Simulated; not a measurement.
# Pt4Dy2, r2SCAN: a self-consistent calculation at fixed positions

Program: an electronic-structure code (development build), plane waves with its own PAW datasets. The cell is a slab in vacuum. It was generated, and needn't be a real material.

## Input

Lengths are in Å, energies in eV and positions fractional. Keys for the starting density, mixing and convergence are left out.

```yaml
crystal:
  lattice:
    - [5.354308, 0.0, 0.0]
    - [-2.642225, 4.536085, 0.0]
    - [0.0, 0.0, 19.93639481]
  atoms:
    - { symbol: Pt, position: [0.850491, 0.685326, 0.43236484] }
    - { symbol: Pt, position: [0.294846, 0.674042, 0.42635592] }
    - { symbol: Pt, position: [0.1713, 0.868928, 0.54606452] }
    - { symbol: Pt, position: [0.314591, 0.189442, 0.4406438] }
    - { symbol: Dy, position: [0.814375, 0.211863, 0.50000185] }
    - { symbol: Dy, position: [0.498173, 0.543057, 0.57364408] }
kpoints:
  mp_grid: { grid: [4, 4, 1], shift: [0.0, 0.5, 0.0] }
magnetization:
  spin_polarized: false
scf:
  occupations: { method: fermi_dirac, width: 0.0242 }
hamiltonian:
  pseudopotentials: { kind: paw }
  xc: r2scan
efield:
  axis: 3
  dipole_correction: true
basis:
  ecutwfc: 500
```

## Result

- Free energy: -71375.0440 eV per cell, -11895.8407 eV per atom (its zero depends on the PAW datasets)
- Energy extrapolated to zero smearing: -71374.9886 eV per cell
- Valence electrons: 112
- k-points at the start of the run: 8
- Spin: not polarised

Electrons near each atom are the smooth valence density's integral over a sphere (radii in Å: Pt 1.40, Dy 1.40). The spheres may overlap, only waves up to 11 Å⁻¹ are summed, and the values aren't ionic charges.

| Atom | Electrons |
|---|---|
| Pt 1 | 17.17 |
| Pt 2 | 17.12 |
| Pt 3 | 17.04 |
| Pt 4 | 17.17 |
| Dy 5 | 17.91 |
| Dy 6 | 17.76 |

Long-wave Fourier components of the smooth valence density, as its integral over the cell times exp(-iG·r), in electrons:

| h k l | d, Å | Re | Im |
|---|---|---|---|
| 0 0 1 | 19.936 | -103 | -7.92 |
| 0 0 2 | 9.968 | 78.8 | 13.7 |
| 0 0 3 | 6.646 | -46.2 | -15.9 |
| 0 0 4 | 4.984 | 13.1 | 14.3 |
| 1 0 0 | 4.627 | -3.83 | -13.9 |
| 1 -1 0 | 4.596 | 4.73 | -12.5 |
| 0 1 0 | 4.536 | -8.50 | 12.0 |
| 1 0 1 | 4.507 | 0.11 | 7.25 |
| 1 0 -1 | 4.507 | 4.78 | 16.4 |
| 1 -1 1 | 4.478 | -5.39 | 14.7 |
| 1 -1 -1 | 4.478 | -0.83 | 8.23 |
| 0 1 1 | 4.423 | 7.77 | -9.92 |
| 0 1 -1 | 4.423 | 5.23 | -8.94 |
| 1 0 2 | 4.197 | 5.11 | 1.58 |

This state isn't known to be the ground state.
